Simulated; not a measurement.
# RuKO2, r2SCAN: a self-consistent calculation at fixed positions

Program: an electronic-structure code (development build), plane waves with its own PAW datasets. The cell is a known structure type with other elements put in, then strained and with its atoms displaced. It was generated, and needn't be a real material.

## Input

Lengths are in Å, energies in eV and positions fractional. Keys for the starting density, mixing and convergence are left out.

```yaml
crystal:
  lattice:
    - [1.688012, 2.960367, 0.011251]
    - [-1.691789, 2.962548, 0.002018]
    - [0.018076, -1.960349, 6.095311]
  atoms:
    - { symbol: Ru, position: [0.50138, 0.457692, 0.502711] }
    - { symbol: K, position: [0.011908, 0.978295, 0.028004] }
    - { symbol: O, position: [0.197754, 0.275462, 0.723778] }
    - { symbol: O, position: [0.697364, 0.740805, 0.256256] }
kpoints:
  mp_grid: { grid: [6, 6, 3], shift: [0.5, 0.0, 0.5] }
magnetization:
  spin_polarized: false
scf:
  occupations: { method: fermi_dirac }
  lower_state_search: "off"
hamiltonian:
  pseudopotentials: { kind: paw }
  xc: r2scan
basis:
  ecutwfc: 500
```

## Result

- Free energy: -8566.9155 eV per cell, -2141.7289 eV per atom (its zero depends on the PAW datasets)
- Energy extrapolated to zero smearing: -8566.8338 eV per cell
- Valence electrons: 37
- k-points at the start of the run: 54
- Spin: not polarised

Electrons near each atom are the smooth valence density's integral over a sphere (radii in Å: Ru 1.40, K 1.40, O 0.95). The spheres may overlap, only waves up to 11 Å⁻¹ are summed, and the values aren't ionic charges.

| Atom | Electrons |
|---|---|
| Ru 1 | 14.41 |
| K 2 | 8.03 |
| O 3 | 5.48 |
| O 4 | 5.52 |

Long-wave Fourier components of the smooth valence density, as its integral over the cell times exp(-iG·r), in electrons:

| h k l | d, Å | Re | Im |
|---|---|---|---|
| 0 0 1 | 6.100 | -7.52 | -1.18 |
| 0 0 2 | 3.050 | 5.65 | -3.19 |
| 1 1 -1 | 2.921 | -2.31 | -0.97 |
| 1 0 0 | 2.900 | -4.32 | -0.26 |
| 0 1 0 | 2.899 | -4.96 | -1.68 |
| 1 1 0 | 2.821 | 5.33 | 0.26 |
| 0 1 -1 | 2.799 | 4.83 | 4.90 |
| 1 0 -1 | 2.788 | 5.49 | -1.69 |
| 1 1 -2 | 2.481 | 18.5 | 5.01 |
| 1 0 1 | 2.478 | 18.9 | 1.69 |
| 0 1 1 | 2.469 | 19.3 | 1.87 |
| 1 1 1 | 2.307 | -3.40 | -2.14 |
| 0 1 -2 | 2.293 | -1.43 | -0.81 |
| 1 0 -2 | 2.281 | -2.19 | 1.10 |

This state isn't known to be the ground state.
